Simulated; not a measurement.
# Ho2S4Na2, PBE: a self-consistent calculation at fixed positions

Program: an electronic-structure code (development build), plane waves with its own PAW datasets. The cell matches entry 4030529 of the Crystallography Open Database, at 1.048 times its volume per atom.

## Input

Lengths are in Å, energies in eV and positions fractional. Keys for the starting density, mixing and convergence are left out.

```yaml
crystal:
  lattice:
    - [4.01721485, 2.31934627, 13.43481233]
    - [-2.00860742, 1.15967313, 6.71740617]
    - [0.0, -2.31933611, 6.71740617]
  atoms:
    - { symbol: Ho, position: [0.0, 0.0, 0.0], spin: 4.0 }
    - { symbol: Ho, position: [0.5, 0.0, 0.0], spin: -4.0 }
    - { symbol: S, position: [0.128745, 0.25749, 0.25749], spin: 0.0 }
    - { symbol: S, position: [0.628745, 0.25749, 0.25749], spin: 0.0 }
    - { symbol: S, position: [0.371255, 0.74251, 0.74251], spin: 0.0 }
    - { symbol: S, position: [0.871255, 0.74251, 0.74251], spin: 0.0 }
    - { symbol: Na, position: [0.25, 0.5, 0.5], spin: 0.0 }
    - { symbol: Na, position: [0.75, 0.5, 0.5], spin: 0.0 }
kpoints:
  mp_grid: { grid: [3, 5, 5], shift: [0.0, 0.0, 0.0] }
magnetization:
  spin_polarized: true
scf:
  occupations: { method: gaussian, width: 0.2495 }
hamiltonian:
  pseudopotentials: { kind: paw }
  xc: pbe
basis:
  ecutwfc: 420
```

## Result

- Free energy: -29233.8676 eV per cell, -3654.2335 eV per atom (its zero depends on the PAW datasets)
- Energy extrapolated to zero smearing: -29233.8625 eV per cell
- Valence electrons: 84
- k-points at the start of the run: 24
- Spin: collinear
- Total spin moment of the cell: about 0.0 μB

Electrons near each atom are the smooth valence density's integral over a sphere (radii in Å: Ho 1.40, S 1.32, Na 1.40). The spheres may overlap, only waves up to 11 Å⁻¹ are summed, and the values aren't ionic charges. The spin moments are the program's own, from other spheres that don't overlap.

| Atom | Electrons | Spin moment, μB |
|---|---|---|
| Ho 1 | 18.77 | 3.79 |
| Ho 2 | 18.77 | -3.79 |
| S 3 | 5.36 | 0.02 |
| S 4 | 5.36 | -0.02 |
| S 5 | 5.36 | -0.02 |
| S 6 | 5.36 | 0.02 |
| Na 7 | 8.23 | 0.00 |
| Na 8 | 8.23 | 0.00 |

Long-wave Fourier components of the smooth valence density, as its integral over the cell times exp(-iG·r), in electrons:

| h k l | d, Å | Re | Im |
|---|---|---|---|
| 2 1 1 | 6.717 | 23.9 | 0.00 |
| 2 0 0 | 3.428 | 14.5 | 0.00 |
| 0 1 0 | 3.428 | 14.5 | 0.00 |
| 0 0 1 | 3.428 | 14.5 | 0.00 |
| 4 2 2 | 3.359 | 30.5 | 0.00 |
| 2 1 0 | 3.288 | 29.9 | 0.00 |
| 2 0 1 | 3.288 | 29.9 | 0.00 |
| 0 1 1 | 3.288 | 29.9 | 0.00 |
| 4 1 1 | 2.863 | 48.7 | 0.00 |
| 2 2 1 | 2.863 | 48.7 | 0.00 |
| 2 1 2 | 2.863 | 48.7 | 0.00 |
| 4 2 1 | 2.634 | 9.87 | 0.00 |
| 4 1 2 | 2.634 | 9.87 | 0.00 |
| 2 2 2 | 2.634 | 9.87 | 0.00 |

This state isn't known to be the ground state. An open f shell has many self-consistent states, and a run often ends in a higher one.
